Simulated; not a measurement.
# Cr2F8Sr2, PBE: a self-consistent calculation at fixed positions

Program: an electronic-structure code (development build), plane waves with its own PAW datasets. The cell is strained, with displaced atoms. It was generated, and needn't be a real material.

## Input

Lengths are in Å, energies in eV and positions fractional. Keys for the starting density, mixing and convergence are left out.

```yaml
crystal:
  lattice:
    - [0.022041, 5.765433, -0.240134]
    - [5.772216, 0.022041, -0.007804]
    - [2.90464, 3.124855, -5.676478]
  atoms:
    - { symbol: Cr, position: [0.035568, 0.999528, 0.97761] }
    - { symbol: Cr, position: [0.495071, 0.498966, 0.024929] }
    - { symbol: F, position: [0.468971, 0.454262, 0.731717] }
    - { symbol: F, position: [0.537781, 0.203236, 0.254699] }
    - { symbol: F, position: [0.820884, 0.82063, 0.719731] }
    - { symbol: F, position: [0.203315, 0.55721, 0.229886] }
    - { symbol: F, position: [0.961548, 0.30359, 0.749613] }
    - { symbol: F, position: [0.052886, 0.036252, 0.255292] }
    - { symbol: F, position: [0.301593, 0.921604, 0.753008] }
    - { symbol: F, position: [0.676368, 0.709709, 0.261785] }
    - { symbol: Sr, position: [0.743196, 0.258369, 0.510191] }
    - { symbol: Sr, position: [0.222706, 0.733732, 0.534644] }
kpoints:
  mp_grid: { grid: [4, 4, 3], shift: [0.0, 0.5, 0.0] }
magnetization:
  spin_polarized: false
scf:
  occupations: { method: fermi_dirac }
  lower_state_search: "off"
hamiltonian:
  pseudopotentials: { kind: paw }
  xc: pbe
basis:
  ecutwfc: 420
```

## Result

- Free energy: -20318.2194 eV per cell, -1693.1849 eV per atom (its zero depends on the PAW datasets)
- Energy extrapolated to zero smearing: -20317.9718 eV per cell
- Valence electrons: 104
- k-points at the start of the run: 24
- Spin: not polarised

Electrons near each atom are the smooth valence density's integral over a sphere (radii in Å: Cr 1.40, F 0.96, Sr 1.40). The spheres may overlap, only waves up to 11 Å⁻¹ are summed, and the values aren't ionic charges.

| Atom | Electrons |
|---|---|
| Cr 1 | 13.37 |
| Cr 2 | 13.60 |
| F 3 | 6.70 |
| F 4 | 6.71 |
| F 5 | 6.73 |
| F 6 | 6.77 |
| F 7 | 6.71 |
| F 8 | 6.68 |
| F 9 | 6.77 |
| F 10 | 6.69 |
| Sr 11 | 8.04 |
| Sr 12 | 8.12 |

Long-wave Fourier components of the smooth valence density, as its integral over the cell times exp(-iG·r), in electrons:

| h k l | d, Å | Re | Im |
|---|---|---|---|
| 0 0 1 | 5.538 | 7.08 | 1.77 |
| 1 0 1 | 5.286 | -0.03 | 0.10 |
| 0 1 1 | 5.123 | -0.59 | 2.09 |
| 0 1 0 | 5.114 | -0.43 | 1.82 |
| 1 0 0 | 4.938 | 0.07 | -3.78 |
| 1 1 1 | 4.089 | 19.1 | -0.93 |
| 1 -1 0 | 4.059 | 19.1 | -2.60 |
| 1 1 2 | 3.389 | 31.7 | -3.76 |
| 1 -1 1 | 3.367 | 27.3 | -3.14 |
| 1 0 2 | 3.231 | -0.21 | 4.06 |
| 1 1 0 | 3.198 | 31.4 | -0.07 |
| 1 -1 -1 | 3.188 | 25.8 | 2.03 |
| 0 1 2 | 3.113 | 1.59 | 6.42 |
| 0 1 -1 | 3.107 | 1.01 | -2.95 |

This state isn't known to be the ground state.
